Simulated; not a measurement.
# SiTl2Eu6, r2SCAN: a self-consistent calculation at fixed positions

Program: an electronic-structure code (development build), plane waves with its own PAW datasets. The cell is a known structure type with other elements put in, at an estimated volume. It was generated, and needn't be a real material.

## Input

Lengths are in Å, energies in eV and positions fractional. Keys for the starting density, mixing and convergence are left out.

```yaml
crystal:
  lattice:
    - [0.0, 5.13899575, 5.13899575]
    - [5.13899575, 0.0, 5.13899575]
    - [5.13899575, 5.13899575, 0.0]
  atoms:
    - { symbol: Si, position: [0.0, 0.0, 0.0] }
    - { symbol: Tl, position: [0.25, 0.25, 0.25] }
    - { symbol: Tl, position: [0.75, 0.75, 0.75] }
    - { symbol: Eu, position: [0.76, 0.24, 0.24] }
    - { symbol: Eu, position: [0.24, 0.76, 0.24] }
    - { symbol: Eu, position: [0.24, 0.76, 0.76] }
    - { symbol: Eu, position: [0.76, 0.24, 0.76] }
    - { symbol: Eu, position: [0.24, 0.24, 0.76] }
    - { symbol: Eu, position: [0.76, 0.76, 0.24] }
kpoints:
  mp_grid: { grid: [3, 3, 3], shift: [0.0, 0.0, 0.0] }
magnetization:
  spin_polarized: false
scf:
  occupations: { method: fermi_dirac, width: 0.0262 }
hamiltonian:
  pseudopotentials: { kind: paw }
  xc: r2scan
basis:
  ecutwfc: 500
```

## Result

- Free energy: -76192.3280 eV per cell, -8465.8142 eV per atom (its zero depends on the PAW datasets)
- Energy extrapolated to zero smearing: -76192.3170 eV per cell
- Valence electrons: 132
- k-points at the start of the run: 14 (the crystal's symmetry wasn't imposed)
- Spin: not polarised

Electrons near each atom are the smooth valence density's integral over a sphere (radii in Å: Si 1.40, Tl 1.40, Eu 1.40). The spheres may overlap, only waves up to 11 Å⁻¹ are summed, and the values aren't ionic charges.

| Atom | Electrons |
|---|---|
| Si 1 | 4.51 |
| Tl 2 | 11.31 |
| Tl 3 | 11.31 |
| Eu 4 | 14.82 |
| Eu 5 | 14.82 |
| Eu 6 | 14.82 |
| Eu 7 | 14.82 |
| Eu 8 | 14.82 |
| Eu 9 | 14.82 |

Long-wave Fourier components of the smooth valence density, as its integral over the cell times exp(-iG·r), in electrons:

| h k l | d, Å | Re | Im |
|---|---|---|---|
| 0 0 1 | 5.934 | 8.66 | 0.00 |
| 0 1 0 | 5.934 | 8.66 | 0.00 |
| 1 0 0 | 5.934 | 8.66 | 0.00 |
| 1 1 1 | 5.934 | 8.65 | 0.00 |
| 0 1 1 | 5.139 | 9.30 | 0.00 |
| 1 0 1 | 5.139 | 9.30 | 0.00 |
| 1 1 0 | 5.139 | 9.30 | 0.00 |
| 0 1 -1 | 3.634 | -3.16 | -0.02 |
| 1 0 -1 | 3.634 | -3.16 | 0.02 |
| 1 1 2 | 3.634 | -3.15 | 0.00 |
| 1 2 1 | 3.634 | -3.15 | 0.00 |
| 1 -1 0 | 3.634 | -3.16 | -0.02 |
| 2 1 1 | 3.634 | -3.15 | 0.00 |
| 1 2 2 | 3.099 | -0.03 | 0.00 |

This state isn't known to be the ground state.
